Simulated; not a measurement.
# GeMn3, PBEsol: a self-consistent calculation at fixed positions

Program: an electronic-structure code (development build), plane waves with its own PAW datasets. The cell is disordered. It was generated, and needn't be a real material.

## Input

Lengths are in Å, energies in eV and positions fractional. Keys for the starting density, mixing and convergence are left out.

```yaml
crystal:
  lattice:
    - [4.320587, 0.393648, -0.384112]
    - [0.041593, 3.533963, 0.361887]
    - [-0.047702, 0.351038, 4.033504]
  atoms:
    - { symbol: Ge, position: [0.458259, 0.076218, 0.844159] }
    - { symbol: Mn, position: [0.075385, 0.605368, 0.923431] }
    - { symbol: Mn, position: [0.084407, 0.023567, 0.367017] }
    - { symbol: Mn, position: [0.621273, 0.628283, 0.464612] }
kpoints:
  mp_grid: { grid: [4, 5, 5], shift: [0.0, 0.5, 0.5] }
magnetization:
  spin_polarized: false
scf:
  occupations: { method: fermi_dirac }
  lower_state_search: "off"
hamiltonian:
  pseudopotentials: { kind: paw }
  xc: pbesol
basis:
  ecutwfc: 420
```

## Result

- Free energy: -15856.6804 eV per cell, -3964.1701 eV per atom (its zero depends on the PAW datasets)
- Energy extrapolated to zero smearing: -15856.5336 eV per cell
- Valence electrons: 59
- k-points at the start of the run: 51
- Spin: not polarised

Electrons near each atom are the smooth valence density's integral over a sphere (radii in Å: Ge 1.40, Mn 1.40). The spheres may overlap, only waves up to 11 Å⁻¹ are summed, and the values aren't ionic charges.

| Atom | Electrons |
|---|---|
| Ge 1 | 13.17 |
| Mn 2 | 14.57 |
| Mn 3 | 14.56 |
| Mn 4 | 14.45 |

Long-wave Fourier components of the smooth valence density, as the integral over the cell of the density times exp(-iG·r), in electrons:

| h k l | d, Å | Re | Im |
|---|---|---|---|
| 1 0 0 | 4.310 | 1.71 | -6.33 |
| 0 0 1 | 3.952 | -2.95 | 3.21 |
| 0 1 0 | 3.468 | 3.70 | 8.65 |
| 1 0 -1 | 3.090 | 2.44 | -0.63 |
| 0 1 1 | 2.907 | -1.07 | -5.77 |
| 1 1 0 | 2.863 | -5.55 | -5.22 |
| 1 0 1 | 2.763 | 5.89 | -16.7 |
| 1 -1 0 | 2.565 | 2.30 | -10.8 |
| 1 1 1 | 2.424 | -23.8 | 6.89 |
| 1 -1 -1 | 2.397 | -28.3 | 14.3 |
| 0 1 -1 | 2.383 | -3.08 | -0.54 |
| 1 1 -1 | 2.226 | -1.16 | 31.8 |
| 2 0 0 | 2.155 | 15.6 | -17.6 |
| 2 0 -1 | 1.987 | 11.2 | 3.79 |

This state isn't known to be the ground state. Spin polarisation was switched off, and a magnetic state may lie much lower.
